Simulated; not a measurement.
# Ba6N4Ge4, PBE: a self-consistent calculation at fixed positions

Program: an electronic-structure code (development build), plane waves with its own PAW datasets. The cell is strained, with displaced atoms. It was generated, and needn't be a real material.

## Input

Lengths are in Å, energies in eV and positions fractional. Keys for the starting density, mixing and convergence are left out.

```yaml
crystal:
  lattice:
    - [9.934091, 0.117386, -0.301487]
    - [0.04938, 4.075906, -0.007216]
    - [-4.472926, -0.065978, 9.263834]
  atoms:
    - { symbol: Ba, position: [0.028858, 0.241364, 0.170861] }
    - { symbol: Ba, position: [0.967114, 0.772328, 0.824679] }
    - { symbol: "N", position: [0.075967, 0.258942, 0.674762] }
    - { symbol: "N", position: [0.918107, 0.76228, 0.320498] }
    - { symbol: "N", position: [0.186001, 0.240645, 0.991345] }
    - { symbol: "N", position: [0.815058, 0.733987, 0.99971] }
    - { symbol: Ge, position: [0.241332, 0.257662, 0.84757] }
    - { symbol: Ge, position: [0.747941, 0.751101, 0.156938] }
    - { symbol: Ge, position: [0.409622, 0.242663, 0.444633] }
    - { symbol: Ge, position: [0.582688, 0.759696, 0.54779] }
    - { symbol: Ba, position: [0.611545, 0.231888, 0.862598] }
    - { symbol: Ba, position: [0.389541, 0.752307, 0.142907] }
    - { symbol: Ba, position: [0.819214, 0.242434, 0.445384] }
    - { symbol: Ba, position: [0.186354, 0.741734, 0.566081] }
kpoints:
  mp_grid: { grid: [2, 5, 2], shift: [0.0, 0.0, 0.5] }
magnetization:
  spin_polarized: false
scf:
  occupations: { method: fermi_dirac }
  lower_state_search: "off"
hamiltonian:
  pseudopotentials: { kind: paw }
  xc: pbe
basis:
  ecutwfc: 420
```

## Result

- Free energy: -54421.0074 eV per cell, -3887.2148 eV per atom (its zero depends on the PAW datasets)
- Energy extrapolated to zero smearing: -54420.9492 eV per cell
- Valence electrons: 136
- k-points at the start of the run: 10
- Spin: not polarised

Electrons near each atom are the smooth valence density's integral over a sphere (radii in Å: Ba 1.40, N 1.02, Ge 1.40). The spheres may overlap, only waves up to 11 Å⁻¹ are summed, and the values aren't ionic charges.

| Atom | Electrons |
|---|---|
| Ba 1 | 7.39 |
| Ba 2 | 7.42 |
| N 3 | 4.88 |
| N 4 | 4.87 |
| N 5 | 4.83 |
| N 6 | 4.70 |
| Ge 7 | 13.86 |
| Ge 8 | 13.57 |
| Ge 9 | 12.86 |
| Ge 10 | 12.86 |
| Ba 11 | 7.41 |
| Ba 12 | 7.40 |
| Ba 13 | 7.44 |
| Ba 14 | 7.42 |

Long-wave Fourier components of the smooth valence density, as its integral over the cell times exp(-iG·r), in electrons:

| h k l | d, Å | Re | Im |
|---|---|---|---|
| 0 0 1 | 9.124 | -1.89 | -0.10 |
| 1 0 0 | 8.813 | 0.81 | -0.23 |
| 1 0 -1 | 8.639 | -1.35 | -1.39 |
| 1 0 1 | 5.243 | 30.4 | 1.67 |
| 1 0 -2 | 5.133 | -28.0 | 0.10 |
| 2 0 -1 | 4.967 | -41.1 | -1.52 |
| 0 0 2 | 4.562 | 13.5 | 0.75 |
| 2 0 0 | 4.407 | -8.42 | -0.27 |
| 2 0 -2 | 4.319 | 11.5 | 0.89 |
| 0 1 0 | 4.075 | 2.33 | -0.05 |
| 1 1 0 | 3.728 | -31.7 | -0.16 |
| 0 1 -1 | 3.724 | -14.2 | -0.02 |
| 0 1 1 | 3.717 | 12.8 | -0.81 |
| 1 1 -1 | 3.717 | -7.71 | -0.54 |

This state isn't known to be the ground state.
